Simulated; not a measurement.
# Fe4O6, PBE: a self-consistent calculation at fixed positions

Program: an electronic-structure code (development build), plane waves with its own PAW datasets. The cell matches entry 9000139 of the Crystallography Open Database, at 1.008 times its volume per atom.

## Input

Lengths are in Å, energies in eV and positions fractional. Keys for the starting density, mixing and convergence are left out.

```yaml
crystal:
  lattice:
    - [5.052055, 0.0, 0.0]
    - [-2.526027, 4.375212, 0.0]
    - [0.0, -2.916804, 4.603477]
  atoms:
    - { symbol: Fe, position: [0.3553, 0.7106, 0.0659] }
    - { symbol: Fe, position: [0.1447, 0.2894, 0.4341] }
    - { symbol: Fe, position: [0.6447, 0.2894, 0.9341] }
    - { symbol: Fe, position: [0.8553, 0.7106, 0.5659] }
    - { symbol: O, position: [0.5559, 0.5, 0.75] }
    - { symbol: O, position: [0.25, 0.8059, 0.75] }
    - { symbol: O, position: [0.9441, 0.1941, 0.75] }
    - { symbol: O, position: [0.4441, 0.5, 0.25] }
    - { symbol: O, position: [0.75, 0.1941, 0.25] }
    - { symbol: O, position: [0.0559, 0.8059, 0.25] }
kpoints:
  mp_grid: { grid: [4, 5, 4], shift: [0.5, 0.0, 0.5] }
magnetization:
  spin_polarized: false
scf:
  occupations: { method: fermi_dirac, width: 0.0294 }
  lower_state_search: "off"
hamiltonian:
  pseudopotentials: { kind: paw }
  xc: pbe
basis:
  ecutwfc: 420
```

## Result

- Free energy: -21321.2861 eV per cell, -2132.1286 eV per atom (its zero depends on the PAW datasets)
- Energy extrapolated to zero smearing: -21321.2628 eV per cell
- Valence electrons: 100
- k-points at the start of the run: 40
- Spin: not polarised

Electrons near each atom are the smooth valence density's integral over a sphere (radii in Å: Fe 1.40, O 0.95). The spheres may overlap, only waves up to 11 Å⁻¹ are summed, and the values aren't ionic charges.

| Atom | Electrons |
|---|---|
| Fe 1 | 16.04 |
| Fe 2 | 16.04 |
| Fe 3 | 16.04 |
| Fe 4 | 16.04 |
| O 5 | 5.60 |
| O 6 | 5.60 |
| O 7 | 5.60 |
| O 8 | 5.60 |
| O 9 | 5.60 |
| O 10 | 5.60 |

Long-wave Fourier components of the smooth valence density, as its integral over the cell times exp(-iG·r), in electrons:

| h k l | d, Å | Re | Im |
|---|---|---|---|
| 0 1 0 | 3.696 | -15.2 | 0.00 |
| 1 0 -1 | 3.696 | -15.2 | 0.00 |
| 1 -1 1 | 3.696 | -15.2 | 0.00 |
| 1 -1 -1 | 2.710 | -34.9 | 0.00 |
| 0 1 -2 | 2.710 | -34.9 | 0.00 |
| 1 0 1 | 2.710 | -34.9 | 0.00 |
| 1 1 -1 | 2.526 | 29.5 | 0.00 |
| 1 -2 1 | 2.526 | 29.5 | 0.00 |
| 2 -1 0 | 2.526 | 29.5 | 0.00 |
| 0 0 2 | 2.302 | 4.50 | 0.00 |
| 1 1 0 | 2.215 | 17.0 | 0.00 |
| 1 1 -2 | 2.215 | -17.0 | 0.00 |
| 1 -2 0 | 2.215 | -17.0 | 0.00 |
| 1 -2 2 | 2.215 | 17.0 | 0.00 |

This state isn't known to be the ground state.
